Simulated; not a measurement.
# MoO6CoSr2, a composed functional: a self-consistent calculation at fixed positions

Program: an electronic-structure code (development build), plane waves with its own PAW datasets. The cell is strained, with displaced atoms. It was generated, and needn't be a real material.

## Input

Lengths are in Å, energies in eV and positions fractional. Keys for the starting density, mixing and convergence are left out.

```yaml
crystal:
  lattice:
    - [0.132626, 3.86665, 4.011077]
    - [4.13728, 0.000848, 4.142855]
    - [4.133839, 3.994986, 0.004289]
  atoms:
    - { symbol: Mo, position: [0.007634, 0.024026, 0.978969] }
    - { symbol: O, position: [0.761452, 0.222155, 0.266737] }
    - { symbol: O, position: [0.185945, 0.799391, 0.263378] }
    - { symbol: O, position: [0.281202, 0.775812, 0.712939] }
    - { symbol: O, position: [0.753507, 0.198961, 0.806912] }
    - { symbol: O, position: [0.252949, 0.235905, 0.761496] }
    - { symbol: O, position: [0.67316, 0.78067, 0.284956] }
    - { symbol: Co, position: [0.476685, 0.547606, 0.489076] }
    - { symbol: Sr, position: [0.294061, 0.247621, 0.213858] }
    - { symbol: Sr, position: [0.784424, 0.759712, 0.738684] }
kpoints:
  mp_grid: { grid: [4, 4, 4], shift: [0.0, 0.0, 0.5] }
magnetization:
  spin_polarized: false
scf:
  occupations: { method: fermi_dirac }
  lower_state_search: "off"
hamiltonian:
  pseudopotentials: { kind: paw }
  xc:
    exchange: { pbe: { weight: 1.0, kappa: 0.88, mu: 0.2148 } }
    correlation: pbe
basis:
  ecutwfc: 420
```

## Result

- Free energy: -20572.5965 eV per cell, -2057.2597 eV per atom (its zero depends on the PAW datasets)
- Energy extrapolated to zero smearing: -20572.5052 eV per cell
- Valence electrons: 87
- k-points at the start of the run: 32
- Spin: not polarised

Electrons near each atom are the smooth valence density's integral over a sphere (radii in Å: Mo 1.40, O 0.95, Co 1.39, Sr 1.40). The spheres may overlap, only waves up to 11 Å⁻¹ are summed, and the values aren't ionic charges.

| Atom | Electrons |
|---|---|
| Mo 1 | 14.03 |
| O 2 | 5.64 |
| O 3 | 5.75 |
| O 4 | 5.67 |
| O 5 | 5.86 |
| O 6 | 5.71 |
| O 7 | 5.69 |
| Co 8 | 17.25 |
| Sr 9 | 8.07 |
| Sr 10 | 8.03 |

Long-wave Fourier components of the smooth valence density, as the integral over the cell of the density times exp(-iG·r), in electrons:

| h k l | d, Å | Re | Im |
|---|---|---|---|
| 1 1 1 | 4.695 | -4.77 | 0.61 |
| 0 0 1 | 4.694 | -4.44 | 0.05 |
| 0 1 0 | 4.694 | 3.54 | 2.77 |
| 1 0 0 | 4.495 | -5.65 | -2.59 |
| 1 1 0 | 4.072 | 21.3 | -1.84 |
| 0 1 1 | 4.066 | 20.6 | -9.92 |
| 1 0 1 | 3.927 | 21.6 | 5.40 |
| 1 2 1 | 2.928 | 18.5 | -7.04 |
| 0 1 -1 | 2.874 | 18.9 | -11.0 |
| 1 1 2 | 2.873 | 19.7 | 1.69 |
| 1 0 -1 | 2.829 | 18.9 | -1.63 |
| 2 1 1 | 2.782 | 18.9 | -8.30 |
| 1 -1 0 | 2.779 | 17.8 | 6.08 |
| 1 2 0 | 2.485 | 1.08 | 3.07 |

This state isn't known to be the ground state. Spin polarisation was switched off, and a magnetic state may lie much lower.
